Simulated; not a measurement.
# CdNiO3, PBE0: a self-consistent calculation at fixed positions

Program: an electronic-structure code (development build), plane waves with its own PAW datasets. The cell is a known structure type with other elements put in, at an estimated volume. It was generated, and needn't be a real material.

## Input

Lengths are in Å, energies in eV and positions fractional. Keys for the starting density, mixing and convergence are left out.

```yaml
crystal:
  lattice:
    - [3.69993431, 0.0, 0.0]
    - [0.0, 3.69993431, 0.0]
    - [0.0, 0.0, 3.69993431]
  atoms:
    - { symbol: Cd, position: [0.0, 0.0, 0.0] }
    - { symbol: Ni, position: [0.5, 0.5, 0.5], spin: 2.0 }
    - { symbol: O, position: [0.0, 0.0, 0.5] }
    - { symbol: O, position: [0.5, 0.0, 0.0] }
    - { symbol: O, position: [0.0, 0.5, 0.0] }
kpoints:
  mp_grid: { grid: [3, 3, 3], shift: [0, 0, 0] }
magnetization:
  spin_polarized: true
scf:
  occupations: { method: fermi_dirac }
hamiltonian:
  pseudopotentials: { kind: paw }
  xc: pbe0
basis:
  ecutwfc: 420
```

## Result

The hybrid ran on the mesh above. Its free energy and density were then corrected to a 5×5×5 mesh, by adding the change that a PBE run showed between the two meshes.

- Free energy: -15785.1769 eV per cell, -3157.0354 eV per atom (its zero depends on the PAW datasets)
- Valence electrons: 56
- Spin: collinear
- Total spin moment of the cell: about 2.1 μB

Electrons near each atom are the smooth valence density's integral over a sphere (radii in Å: Cd 1.40, Ni 1.38, O 0.95). The spheres may overlap, only waves up to 11 Å⁻¹ are summed, and the values aren't ionic charges. The spin moments are the program's own, from other spheres that don't overlap.

| Atom | Electrons | Spin moment, μB |
|---|---|---|
| Cd 1 | 21.01 | 0.00 |
| Ni 2 | 16.47 | 1.79 |
| O 3 | 5.82 | 0.06 |
| O 4 | 5.83 | 0.03 |
| O 5 | 5.83 | 0.03 |

Long-wave Fourier components of the smooth valence density, as its integral over the cell times exp(-iG·r), in electrons:

| h k l | d, Å | Re | Im |
|---|---|---|---|
| 0 0 1 | 3.700 | 5.51 | 0.00 |
| 0 1 0 | 3.700 | 5.49 | 0.00 |
| 1 0 0 | 3.700 | 5.49 | 0.00 |
| 0 1 1 | 2.616 | 20.4 | 0.00 |
| 0 1 -1 | 2.616 | 20.4 | 0.00 |
| 1 0 1 | 2.616 | 20.4 | 0.00 |
| 1 0 -1 | 2.616 | 20.4 | 0.00 |
| 1 1 0 | 2.616 | 20.4 | 0.00 |
| 1 -1 0 | 2.616 | 20.4 | 0.00 |
| 1 1 1 | 2.136 | -11.0 | 0.00 |
| 1 1 -1 | 2.136 | -11.0 | 0.00 |
| 1 -1 1 | 2.136 | -11.0 | 0.00 |
| 1 -1 -1 | 2.136 | -11.0 | 0.00 |
| 0 0 2 | 1.850 | 26.4 | 0.00 |

This state isn't known to be the ground state.
